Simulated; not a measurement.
# Sm2S2Cd2Se6, r2SCAN: a self-consistent calculation at fixed positions

Program: an electronic-structure code (development build), plane waves with its own PAW datasets. The cell is a known structure type with other elements put in, at an estimated volume. It was generated, and needn't be a real material.

## Input

Lengths are in Å, energies in eV and positions fractional. Keys for the starting density, mixing and convergence are left out.

```yaml
crystal:
  lattice:
    - [4.02826, 0.0, 0.0]
    - [2.01413, -7.39192, 0.0]
    - [0.0, 0.0, -10.494369]
  atoms:
    - { symbol: Sm, position: [0.0, 0.0, 0.0] }
    - { symbol: Sm, position: [0.0, 0.0, 0.5] }
    - { symbol: S, position: [0.74249, 0.51502, 0.75] }
    - { symbol: S, position: [0.25751, 0.48498, 0.25] }
    - { symbol: Cd, position: [0.45927, 0.08146, 0.75] }
    - { symbol: Cd, position: [0.54073, 0.91854, 0.25] }
    - { symbol: Se, position: [0.37827, 0.24346, 0.9512] }
    - { symbol: Se, position: [0.62173, 0.75654, 0.4512] }
    - { symbol: Se, position: [0.62173, 0.75654, 0.0488] }
    - { symbol: Se, position: [0.37827, 0.24346, 0.5488] }
    - { symbol: Se, position: [0.06034, 0.87932, 0.75] }
    - { symbol: Se, position: [0.93966, 0.12068, 0.25] }
kpoints:
  mp_grid: { grid: [5, 3, 2], shift: [0.0, 0.5, 0.5] }
magnetization:
  spin_polarized: false
scf:
  occupations: { method: fermi_dirac }
  lower_state_search: standard
hamiltonian:
  pseudopotentials: { kind: paw }
  xc: r2scan
basis:
  ecutwfc: 500
```

## Result

- Free energy: -67726.9339 eV per cell, -5643.9112 eV per atom (its zero depends on the PAW datasets)
- Energy extrapolated to zero smearing: -67726.6089 eV per cell
- Valence electrons: 180
- k-points at the start of the run: 8
- Spin: not polarised

Electrons near each atom are the smooth valence density's integral over a sphere (radii in Å: Sm 1.40, S 1.32, Cd 1.40, Se 1.40). The spheres may overlap, only waves up to 11 Å⁻¹ are summed, and the values aren't ionic charges.

| Atom | Electrons |
|---|---|
| Sm 1 | 13.85 |
| Sm 2 | 13.85 |
| S 3 | 4.79 |
| S 4 | 4.79 |
| Cd 5 | 19.10 |
| Cd 6 | 19.10 |
| Se 7 | 15.09 |
| Se 8 | 15.09 |
| Se 9 | 15.09 |
| Se 10 | 15.09 |
| Se 11 | 15.19 |
| Se 12 | 15.19 |

Long-wave Fourier components of the smooth valence density, as its integral over the cell times exp(-iG·r), in electrons:

| h k l | d, Å | Re | Im |
|---|---|---|---|
| 0 1 0 | 7.392 | 73.7 | 0.00 |
| 0 1 1 | 6.043 | 14.1 | 0.00 |
| 0 1 -1 | 6.043 | -14.1 | 0.00 |
| 0 0 2 | 5.247 | -0.72 | 0.00 |
| 0 1 2 | 4.279 | -14.6 | 0.00 |
| 0 1 -2 | 4.279 | -14.6 | 0.00 |
| 1 0 0 | 3.887 | -21.9 | 0.00 |
| 1 1 0 | 3.887 | -21.9 | 0.00 |
| 0 2 0 | 3.696 | -4.20 | 0.00 |
| 1 0 1 | 3.645 | 20.1 | 0.00 |
| 1 0 -1 | 3.645 | -20.1 | 0.00 |
| 1 1 1 | 3.645 | -20.1 | 0.00 |
| 1 1 -1 | 3.645 | 20.1 | 0.00 |
| 0 2 1 | 3.486 | 3.74 | 0.00 |

This state isn't known to be the ground state.
